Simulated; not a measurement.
# NiZnCdO2, r2SCANh: a self-consistent calculation at fixed positions

Program: an electronic-structure code (development build), plane waves with its own PAW datasets. The cell is a crystal's, with a point defect. It was generated, and needn't be a real material.

## Input

Lengths are in Å, energies in eV and positions fractional. Keys for the starting density, mixing and convergence are left out.

```yaml
crystal:
  lattice:
    - [3.050321, -0.01069, -0.031674]
    - [-1.534418, 2.497671, 0.048559]
    - [-1.615156, 0.939796, 7.923945]
  atoms:
    - { symbol: Ni, position: [0.971301, 0.987316, 0.000393], spin: 2.0 }
    - { symbol: Zn, position: [0.233989, 0.78606, 0.647573], spin: 0.0 }
    - { symbol: Cd, position: [0.789194, 0.211625, 0.358565], spin: 0.0 }
    - { symbol: O, position: [0.372193, 0.612556, 0.124113], spin: 0.0 }
    - { symbol: O, position: [0.603494, 0.351079, 0.868671], spin: 0.0 }
kpoints:
  mp_grid: { grid: [4, 4, 1], shift: [0, 0, 0] }
magnetization:
  spin_polarized: true
scf:
  occupations: { method: fermi_dirac }
hamiltonian:
  pseudopotentials: { kind: paw }
  xc: r2scanh
basis:
  ecutwfc: 500
```

## Result

The hybrid ran on the mesh above. Its free energy and density were then corrected to a 7×7×3 mesh, by adding the change that an r2SCAN run showed between the two meshes.

- Free energy: -18572.5928 eV per cell, -3714.5186 eV per atom (its zero depends on the PAW datasets)
- Valence electrons: 62
- k-points at the start of the run: 10
- Spin: collinear
- Total spin moment of the cell: about 1.7 μB

Electrons near each atom are the smooth valence density's integral over a sphere (radii in Å: Ni 1.38, Zn 1.40, Cd 1.40, O 0.95). The spheres may overlap, only waves up to 11 Å⁻¹ are summed, and the values aren't ionic charges. The spin moments are the program's own, from other spheres that don't overlap.

| Atom | Electrons | Spin moment, μB |
|---|---|---|
| Ni 1 | 18.16 | 1.46 |
| Zn 2 | 11.00 | 0.01 |
| Cd 3 | 18.77 | 0.01 |
| O 4 | 5.71 | 0.05 |
| O 5 | 5.67 | 0.03 |

Long-wave Fourier components of the smooth valence density, as its integral over the cell times exp(-iG·r), in electrons:

| h k l | d, Å | Re | Im |
|---|---|---|---|
| 0 0 1 | 7.894 | 6.64 | -5.36 |
| 0 0 2 | 3.947 | 8.91 | 6.03 |
| 0 0 3 | 2.631 | 24.5 | -3.35 |
| 1 -1 -1 | 2.603 | 11.6 | -2.86 |
| 1 0 0 | 2.577 | 10.0 | 5.74 |
| 1 0 -1 | 2.536 | -5.42 | 1.16 |
| 1 -1 0 | 2.531 | -5.18 | 4.32 |
| 0 1 0 | 2.471 | 11.4 | -3.55 |
| 0 1 1 | 2.451 | -4.73 | 2.87 |
| 1 -1 -2 | 2.416 | 15.8 | 4.56 |
| 1 0 1 | 2.372 | 16.3 | -2.60 |
| 1 0 -2 | 2.279 | 32.5 | 0.23 |
| 0 1 -1 | 2.275 | 15.4 | 3.40 |
| 1 -1 1 | 2.255 | 32.2 | 1.23 |

This state isn't known to be the ground state.
